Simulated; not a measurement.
# Si3Hf2, r2SCAN with spin-orbit coupling: a self-consistent calculation at fixed positions

Program: an electronic-structure code (development build), plane waves with its own PAW datasets. The cell is a crystal's, with a point defect. It was generated, and needn't be a real material.

## Input

Lengths are in Å, energies in eV and positions fractional. Keys for the starting density, mixing and convergence are left out.

```yaml
crystal:
  lattice:
    - [3.656171, -0.013732, 0.002813]
    - [1.855329, -7.249083, 0.020011]
    - [-0.002789, 0.009298, -3.635162]
  atoms:
    - { symbol: Si, position: [0.369459, 0.156122, 0.746376] }
    - { symbol: Si, position: [0.625413, 0.833965, 0.202231] }
    - { symbol: Hf, position: [0.093715, 0.776038, 0.792728] }
    - { symbol: Hf, position: [0.89153, 0.215873, 0.194303] }
    - { symbol: Si, position: [0.327283, 0.486329, 0.255828] }
kpoints:
  mp_grid: { grid: [5, 3, 5], shift: [0.0, 0.0, 0.5] }
magnetization:
  noncollinear: true
  spin_orbit: true
scf:
  occupations: { method: fermi_dirac }
hamiltonian:
  pseudopotentials: { kind: paw_fr }
  xc: r2scan
basis:
  ecutwfc: 500
```

## Result

- Free energy: -33330.2265 eV per cell, -6666.0453 eV per atom (its zero depends on the PAW datasets)
- Energy extrapolated to zero smearing: -33330.1793 eV per cell
- Valence electrons: 64
- k-points at the start of the run: 38
- Spin: spinor wavefunctions, with every site's spin moment under 0.01 μB

Electrons near each atom are the smooth valence density's integral over a sphere (radii in Å: Si 1.40, Hf 1.40). The spheres may overlap, only waves up to 11 Å⁻¹ are summed, and the values aren't ionic charges.

| Atom | Electrons |
|---|---|
| Si 1 | 3.60 |
| Si 2 | 3.72 |
| Hf 3 | 24.23 |
| Hf 4 | 24.23 |
| Si 5 | 3.28 |

Long-wave Fourier components of the smooth valence density, as its integral over the cell times exp(-iG·r), in electrons:

| h k l | d, Å | Re | Im |
|---|---|---|---|
| 0 1 0 | 7.242 | 9.19 | 0.06 |
| 0 0 1 | 3.635 | 12.4 | -1.16 |
| 0 2 0 | 3.621 | -35.9 | -1.62 |
| 1 1 0 | 3.551 | 25.6 | 3.36 |
| 1 0 0 | 3.539 | 27.9 | 0.02 |
| 0 1 -1 | 3.256 | 34.5 | -1.56 |
| 0 1 1 | 3.242 | -29.6 | -0.29 |
| 1 2 0 | 2.925 | -19.1 | -2.74 |
| 1 -1 0 | 2.904 | -13.5 | 0.39 |
| 0 2 -1 | 2.572 | 0.77 | 0.62 |
| 0 2 1 | 2.559 | -18.5 | -2.10 |
| 1 1 -1 | 2.544 | 26.1 | 1.13 |
| 1 1 1 | 2.537 | -12.7 | -1.77 |
| 1 0 -1 | 2.536 | -10.2 | -0.18 |

This state isn't known to be the ground state.
